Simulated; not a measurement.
# Pd4Tm4Pb2, a composed functional: a self-consistent calculation at fixed positions

Program: an electronic-structure code (development build), plane waves with its own PAW datasets. The cell is a known structure type with other elements put in, then strained and with its atoms displaced. It was generated, and needn't be a real material.

## Input

Lengths are in Å, energies in eV and positions fractional. Keys for the starting density, mixing and convergence are left out.

```yaml
crystal:
  lattice:
    - [7.784248, 0.051456, -0.016353]
    - [0.051456, 8.114081, 0.017989]
    - [-0.007567, 0.008324, 3.652639]
  atoms:
    - { symbol: Pd, position: [0.376838, 0.873488, 0.995771] }
    - { symbol: Pd, position: [0.12748, 0.367586, 0.996438] }
    - { symbol: Pd, position: [0.631848, 0.119908, 0.008017] }
    - { symbol: Pd, position: [0.870261, 0.629109, 0.997823] }
    - { symbol: Tm, position: [0.165376, 0.667175, 0.506506] }
    - { symbol: Tm, position: [0.327334, 0.172239, 0.494631] }
    - { symbol: Tm, position: [0.835666, 0.33004, 0.513117] }
    - { symbol: Tm, position: [0.671596, 0.825418, 0.50716] }
    - { symbol: Pb, position: [0.00078, 0.00482, 0.002983] }
    - { symbol: Pb, position: [0.506355, 0.508075, 0.000709] }
kpoints:
  mp_grid: { grid: [3, 3, 5], shift: [0.5, 0.0, 0.0] }
magnetization:
  spin_polarized: false
scf:
  occupations: { method: fermi_dirac }
  lower_state_search: "off"
hamiltonian:
  pseudopotentials: { kind: paw }
  xc: { exchange: { rpw86: 0.75, slater: 0.25 }, correlation: pbe }
basis:
  ecutwfc: 420
```

## Result

- Free energy: -103132.6156 eV per cell, -10313.2616 eV per atom (its zero depends on the PAW datasets)
- Energy extrapolated to zero smearing: -103131.8318 eV per cell
- Valence electrons: 192
- k-points at the start of the run: 23
- Spin: not polarised

Electrons near each atom are the smooth valence density's integral over a sphere (radii in Å: Pd 1.40, Tm 1.40, Pb 1.40). The spheres may overlap, only waves up to 11 Å⁻¹ are summed, and the values aren't ionic charges.

| Atom | Electrons |
|---|---|
| Pd 1 | 17.30 |
| Pd 2 | 17.33 |
| Pd 3 | 17.29 |
| Pd 4 | 17.33 |
| Tm 5 | 20.90 |
| Tm 6 | 20.90 |
| Tm 7 | 20.91 |
| Tm 8 | 20.93 |
| Pb 9 | 12.02 |
| Pb 10 | 12.01 |

Long-wave Fourier components of the smooth valence density, as its integral over the cell times exp(-iG·r), in electrons:

| h k l | d, Å | Re | Im |
|---|---|---|---|
| 0 1 0 | 8.114 | 0.01 | 0.48 |
| 1 0 0 | 7.784 | 1.55 | 1.11 |
| 1 1 0 | 5.654 | -28.9 | -2.32 |
| 1 -1 0 | 5.581 | -24.4 | 2.32 |
| 0 2 0 | 4.057 | -21.9 | -2.21 |
| 2 0 0 | 3.892 | -20.5 | -0.84 |
| 0 0 1 | 3.653 | 1.85 | 2.31 |
| 1 2 0 | 3.617 | -14.0 | 0.65 |
| 1 -2 0 | 3.579 | 10.8 | 0.83 |
| 2 1 0 | 3.527 | 13.5 | 1.27 |
| 2 -1 0 | 3.491 | -14.7 | -0.53 |
| 0 1 1 | 3.336 | 0.57 | -1.21 |
| 0 1 -1 | 3.325 | 2.86 | 1.95 |
| 1 0 -1 | 3.312 | -0.44 | -0.31 |

This state isn't known to be the ground state.
